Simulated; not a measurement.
# SnCl3, a composed functional: a self-consistent calculation at fixed positions

Program: an electronic-structure code (development build), plane waves with its own PAW datasets. The system is an isolated atom, molecule or cluster in a periodic box.

## Input

Lengths are in Å, energies in eV and positions fractional. Keys for the starting density, mixing and convergence are left out.

```yaml
crystal:
  lattice:
    - [11.44673, 0.0, 0.0]
    - [0.0, 11.918944, 0.0]
    - [0.0, 0.0, 10.85695]
  atoms:
    - { symbol: Sn, position: [0.516859795, 0.492769884, 0.485928282] }
    - { symbol: Cl, position: [0.366274443, 0.478520034, 0.613828488] }
    - { symbol: Cl, position: [0.547679451, 0.648236897, 0.386171512] }
    - { symbol: Cl, position: [0.633725557, 0.351763103, 0.467622497] }
kpoints:
  mp_grid: { grid: [1, 1, 1], shift: [0.0, 0.0, 0.0] }
magnetization:
  spin_polarized: false
scf:
  occupations: { method: gaussian, width: 0.0895 }
  lower_state_search: "off"
hamiltonian:
  pseudopotentials: { kind: paw }
  xc: { exchange: r2scan, correlation: pbe }
total_charge: 1
basis:
  ecutwfc: 500
```

## Result

- Free energy: -9286.0879 eV per cell, -2321.5220 eV per atom (its zero depends on the PAW datasets)
- Energy extrapolated to zero smearing: -9286.0879 eV per cell
- Valence electrons: 34
- k-points at the start of the run: 1
- Spin: not polarised

Electrons near each atom are the smooth valence density's integral over a sphere (radii in Å: Sn 1.40, Cl 1.28). The spheres may overlap, only waves up to 11 Å⁻¹ are summed, and the values aren't ionic charges.

| Atom | Electrons |
|---|---|
| Sn 1 | 12.47 |
| Cl 2 | 6.22 |
| Cl 3 | 6.25 |
| Cl 4 | 6.27 |

Long-wave Fourier components of the smooth valence density, as its integral over the cell times exp(-iG·r), in electrons:

| h k l | d, Å | Re | Im |
|---|---|---|---|
| 0 1 0 | 11.919 | -27.2 | -1.46 |
| 1 0 0 | 11.447 | -27.8 | 3.26 |
| 0 0 1 | 10.857 | -29.0 | -2.42 |
| 1 1 0 | 8.256 | 24.2 | -0.90 |
| 1 -1 0 | 8.256 | 20.8 | -0.29 |
| 0 1 1 | 8.026 | 26.2 | 2.55 |
| 0 1 -1 | 8.026 | 20.6 | 2.05 |
| 1 0 1 | 7.877 | 29.2 | -0.64 |
| 1 0 -1 | 7.877 | 18.5 | -6.70 |
| 1 1 1 | 6.572 | -28.6 | -0.65 |
| 1 1 -1 | 6.572 | -14.6 | 2.02 |
| 1 -1 1 | 6.572 | -19.1 | 0.97 |
| 1 -1 -1 | 6.572 | -15.9 | 2.87 |
| 0 2 0 | 5.960 | 13.7 | 2.55 |

This state isn't known to be the ground state.
